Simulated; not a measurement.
# Ta6Al2C4, r2SCAN: a self-consistent calculation at fixed positions

Program: an electronic-structure code (development build), plane waves with its own PAW datasets. The cell matches entry 4307745 of the Crystallography Open Database, at 1.035 times its volume per atom.

## Input

Lengths are in Å, energies in eV and positions fractional. Keys for the starting density, mixing and convergence are left out.

```yaml
crystal:
  lattice:
    - [3.1361435, 0.0, 0.0]
    - [-1.56807175, 2.71598483, 0.0]
    - [0.0, 0.0, 19.42135053]
  atoms:
    - { symbol: Ta, position: [0.6667, 0.3333, 0.63423] }
    - { symbol: Ta, position: [0.3334, 0.6667, 0.13423] }
    - { symbol: Ta, position: [0.6667, 0.3333, 0.86577] }
    - { symbol: Ta, position: [0.3333, 0.6666, 0.36577] }
    - { symbol: Ta, position: [0.0, 0.0, 0.5] }
    - { symbol: Ta, position: [0.0, 0.0, 0.0] }
    - { symbol: Al, position: [0.0, 0.0, 0.75] }
    - { symbol: Al, position: [0.0, 0.0, 0.25] }
    - { symbol: C, position: [0.3333, 0.6667, 0.5675] }
    - { symbol: C, position: [0.6666, 0.3333, 0.0675] }
    - { symbol: C, position: [0.3333, 0.6667, 0.9325] }
    - { symbol: C, position: [0.6667, 0.3334, 0.4325] }
kpoints:
  mp_grid: { grid: [7, 7, 1], shift: [0.0, 0.0, 0.0] }
magnetization:
  spin_polarized: false
scf:
  occupations: { method: methfessel_paxton, width: 0.1616 }
  lower_state_search: "off"
hamiltonian:
  pseudopotentials: { kind: paw }
  xc: r2scan
basis:
  ecutwfc: 500
```

## Result

- Free energy: -61760.9148 eV per cell, -5146.7429 eV per atom (its zero depends on the PAW datasets)
- Energy extrapolated to zero smearing: -61760.9099 eV per cell
- Valence electrons: 100
- k-points at the start of the run: 16
- Spin: not polarised

Electrons near each atom are the smooth valence density's integral over a sphere (radii in Å: Ta 1.40, Al 1.40, C 1.06). The spheres may overlap, only waves up to 11 Å⁻¹ are summed, and the values aren't ionic charges.

| Atom | Electrons |
|---|---|
| Ta 1 | 11.32 |
| Ta 2 | 11.32 |
| Ta 3 | 11.32 |
| Ta 4 | 11.32 |
| Ta 5 | 11.52 |
| Ta 6 | 11.52 |
| Al 7 | 2.12 |
| Al 8 | 2.12 |
| C 9 | 4.07 |
| C 10 | 4.07 |
| C 11 | 4.07 |
| C 12 | 4.07 |

Long-wave Fourier components of the smooth valence density, as its integral over the cell times exp(-iG·r), in electrons:

| h k l | d, Å | Re | Im |
|---|---|---|---|
| 0 0 2 | 9.711 | 23.4 | 0.00 |
| 0 0 4 | 4.855 | -17.0 | 0.00 |
| 0 0 6 | 3.237 | 14.2 | 0.00 |
| 0 1 0 | 2.716 | -3.65 | 0.00 |
| 1 0 0 | 2.716 | -3.65 | 0.00 |
| 1 -1 0 | 2.716 | -3.65 | 0.00 |
| 0 1 1 | 2.690 | 11.6 | 0.00 |
| 0 1 -1 | 2.690 | -11.6 | 0.00 |
| 1 0 1 | 2.690 | -11.6 | 0.00 |
| 1 0 -1 | 2.690 | 11.6 | 0.00 |
| 1 -1 1 | 2.690 | 11.6 | -0.01 |
| 1 -1 -1 | 2.690 | -11.6 | 0.01 |
| 0 1 2 | 2.616 | 9.03 | 0.00 |
| 0 1 -2 | 2.616 | 9.03 | 0.00 |

This state isn't known to be the ground state.
